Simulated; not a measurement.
# K2Cl2O4, r2SCAN: a self-consistent calculation at fixed positions

Program: an electronic-structure code (development build), plane waves with its own PAW datasets. The cell is strained, with displaced atoms. It was generated, and needn't be a real material.

## Input

Lengths are in Å, energies in eV and positions fractional. Keys for the starting density, mixing and convergence are left out.

```yaml
crystal:
  lattice:
    - [2.986077, 3.117136, -0.015463]
    - [2.982427, -3.113621, 0.015335]
    - [0.000154, 0.035604, -7.197658]
  atoms:
    - { symbol: K, position: [0.986645, 0.999609, 0.981067] }
    - { symbol: K, position: [0.97117, 0.043952, 0.493851] }
    - { symbol: Cl, position: [0.493942, 0.523108, 0.726701] }
    - { symbol: Cl, position: [0.543339, 0.448692, 0.25838] }
    - { symbol: O, position: [0.076859, 0.484201, 0.74805] }
    - { symbol: O, position: [0.883387, 0.494456, 0.249088] }
    - { symbol: O, position: [0.478545, 0.074744, 0.269586] }
    - { symbol: O, position: [0.500548, 0.878061, 0.734158] }
kpoints:
  mp_grid: { grid: [4, 4, 3], shift: [0.5, 0.5, 0.0] }
magnetization:
  spin_polarized: false
scf:
  occupations: { method: fermi_dirac, width: 0.0607 }
  lower_state_search: "off"
hamiltonian:
  pseudopotentials: { kind: paw }
  xc: r2scan
basis:
  ecutwfc: 500
```

## Result

- Free energy: -7521.0033 eV per cell, -940.1254 eV per atom (its zero depends on the PAW datasets)
- Energy extrapolated to zero smearing: -7521.0028 eV per cell
- Valence electrons: 56
- k-points at the start of the run: 24
- Spin: not polarised

Electrons near each atom are the smooth valence density's integral over a sphere (radii in Å: K 1.40, Cl 1.28, O 0.95). The spheres may overlap, only waves up to 11 Å⁻¹ are summed, and the values aren't ionic charges.

| Atom | Electrons |
|---|---|
| K 1 | 7.85 |
| K 2 | 7.88 |
| Cl 3 | 6.98 |
| Cl 4 | 7.61 |
| O 5 | 5.56 |
| O 6 | 5.95 |
| O 7 | 5.73 |
| O 8 | 5.84 |

Long-wave Fourier components of the smooth valence density, as its integral over the cell times exp(-iG·r), in electrons:

| h k l | d, Å | Re | Im |
|---|---|---|---|
| 0 0 1 | 7.197 | -2.59 | 0.55 |
| 1 0 0 | 4.313 | 1.76 | 3.11 |
| 0 1 0 | 4.308 | 1.61 | -2.04 |
| 1 0 1 | 3.711 | 8.07 | 0.63 |
| 0 1 -1 | 3.707 | 7.32 | 2.03 |
| 1 0 -1 | 3.688 | -4.18 | -1.61 |
| 0 1 1 | 3.685 | -7.12 | 1.09 |
| 0 0 2 | 3.599 | -15.6 | 1.16 |
| 1 -1 0 | 3.115 | 1.80 | 1.64 |
| 1 1 0 | 2.984 | 1.75 | -3.22 |
| 1 -1 1 | 2.869 | -12.0 | -0.82 |
| 1 -1 -1 | 2.849 | 13.2 | -2.71 |
| 1 0 2 | 2.772 | 15.6 | 1.90 |
| 0 1 -2 | 2.771 | 14.8 | -3.65 |

This state isn't known to be the ground state.
